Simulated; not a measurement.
# Tm, a composed functional: a self-consistent calculation at fixed positions

Program: an electronic-structure code (development build), plane waves with its own PAW datasets. The cell is a known structure type with other elements put in, at an estimated volume. It was generated, and needn't be a real material.

## Input

Lengths are in Å, energies in eV and positions fractional. Keys for the starting density, mixing and convergence are left out.

```yaml
crystal:
  lattice:
    - [-1.872875, 1.872875, 1.872875]
    - [1.872875, -1.872875, 1.872875]
    - [1.872875, 1.872875, -1.872875]
  atoms:
    - { symbol: Tm, position: [0.0, 0.0, 0.0] }
kpoints:
  mp_grid: { grid: [4, 4, 4], shift: [0, 0, 0] }
magnetization:
  spin_polarized: false
scf:
  occupations: { method: methfessel_paxton, width: 0.016 }
hamiltonian:
  pseudopotentials: { kind: paw }
  xc:
    exchange: pbe
    correlation: pbe
    exx: { coeff: 0.381, omega: 0.247 }
basis:
  ecutwfc: 420
```

## Result

The hybrid ran on the mesh above. Its free energy and density were then corrected to a 7×7×7 mesh, by adding the change that a PBE run showed between the two meshes.

- Free energy: -12908.0357 eV per cell, -12908.0357 eV per atom (its zero depends on the PAW datasets)
- Valence electrons: 23
- Spin: not polarised

Electrons near each atom are the smooth valence density's integral over a sphere (radii in Å: Tm 1.40). The spheres may overlap, only waves up to 11 Å⁻¹ are summed, and the values aren't ionic charges.

| Atom | Electrons |
|---|---|
| Tm 1 | 20.83 |

Long-wave Fourier components of the smooth valence density, as its integral over the cell times exp(-iG·r), in electrons:

| h k l | d, Å | Re | Im |
|---|---|---|---|
| 0 0 1 | 2.649 | 14.3 | 0.00 |
| 0 1 0 | 2.649 | 14.3 | 0.00 |
| 0 1 -1 | 2.649 | 14.4 | 0.00 |
| 1 0 0 | 2.649 | 14.4 | 0.00 |
| 1 0 -1 | 2.649 | 14.3 | 0.00 |
| 1 -1 0 | 2.649 | 14.3 | 0.00 |
| 1 1 -1 | 1.873 | 10.8 | 0.00 |
| 1 -1 1 | 1.873 | 10.9 | 0.00 |
| 1 -1 -1 | 1.873 | 10.9 | 0.00 |
| 0 1 1 | 1.529 | 8.27 | 0.00 |
| 0 1 -2 | 1.529 | 8.27 | 0.00 |
| 0 2 -1 | 1.529 | 8.27 | 0.00 |
| 1 0 1 | 1.529 | 8.27 | 0.00 |
| 1 0 -2 | 1.529 | 8.27 | 0.00 |

A later search on this cell and these settings reached a lower state, so the state above isn't the ground state.
